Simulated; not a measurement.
# Bi4Ce2Pd2, PBE: a self-consistent calculation at fixed positions

Program: an electronic-structure code (development build), plane waves with its own PAW datasets. The cell is a known structure type with other elements put in, then strained and with its atoms displaced. It was generated, and needn't be a real material.

## Input

Lengths are in Å, energies in eV and positions fractional. Keys for the starting density, mixing and convergence are left out.

```yaml
crystal:
  lattice:
    - [4.493442, 0.020408, -0.005321]
    - [0.020408, 4.538168, -0.055575]
    - [-0.011426, -0.119331, 10.278069]
  atoms:
    - { symbol: Bi, position: [0.224542, 0.2403, 0.808729] }
    - { symbol: Bi, position: [0.740528, 0.76473, 0.158528] }
    - { symbol: Ce, position: [0.737048, 0.757427, 0.778015] }
    - { symbol: Ce, position: [0.277741, 0.250111, 0.232596] }
    - { symbol: Bi, position: [0.717076, 0.263261, 0.499632] }
    - { symbol: Bi, position: [0.218345, 0.734642, 0.495028] }
    - { symbol: Pd, position: [0.727355, 0.246299, 0.002637] }
    - { symbol: Pd, position: [0.241026, 0.808405, 0.006887] }
kpoints:
  mp_grid: { grid: [4, 4, 2], shift: [0.0, 0.5, 0.0] }
magnetization:
  spin_polarized: false
scf:
  occupations: { method: gaussian, width: 0.0278 }
hamiltonian:
  pseudopotentials: { kind: paw }
  xc: pbe
basis:
  ecutwfc: 420
```

## Result

- Free energy: -76687.6581 eV per cell, -9585.9573 eV per atom (its zero depends on the PAW datasets)
- Energy extrapolated to zero smearing: -76687.6567 eV per cell
- Valence electrons: 120
- k-points at the start of the run: 16
- Spin: not polarised

Electrons near each atom are the smooth valence density's integral over a sphere (radii in Å: Bi 1.40, Ce 1.40, Pd 1.40). The spheres may overlap, only waves up to 11 Å⁻¹ are summed, and the values aren't ionic charges.

| Atom | Electrons |
|---|---|
| Bi 1 | 12.96 |
| Bi 2 | 13.05 |
| Ce 3 | 9.32 |
| Ce 4 | 9.32 |
| Bi 5 | 12.87 |
| Bi 6 | 12.86 |
| Pd 7 | 17.30 |
| Pd 8 | 17.32 |

Long-wave Fourier components of the smooth valence density, as its integral over the cell times exp(-iG·r), in electrons:

| h k l | d, Å | Re | Im |
|---|---|---|---|
| 0 0 1 | 10.276 | 22.3 | -0.29 |
| 0 0 2 | 5.138 | 24.7 | -2.80 |
| 0 1 0 | 4.537 | 5.72 | -1.04 |
| 1 0 0 | 4.493 | -2.19 | 0.07 |
| 0 1 -1 | 4.188 | 2.83 | 1.49 |
| 1 0 -1 | 4.120 | -5.20 | -0.39 |
| 0 1 1 | 4.114 | 13.5 | 1.30 |
| 1 0 1 | 4.114 | 3.00 | 4.97 |
| 0 1 -2 | 3.442 | -8.92 | 3.05 |
| 0 0 3 | 3.425 | -14.0 | -8.19 |
| 1 0 -2 | 3.386 | -11.4 | 1.34 |
| 1 0 2 | 3.379 | 10.1 | 4.50 |
| 0 1 2 | 3.361 | 13.3 | 1.43 |
| 1 1 0 | 3.207 | 13.6 | 0.94 |

This state isn't known to be the ground state.
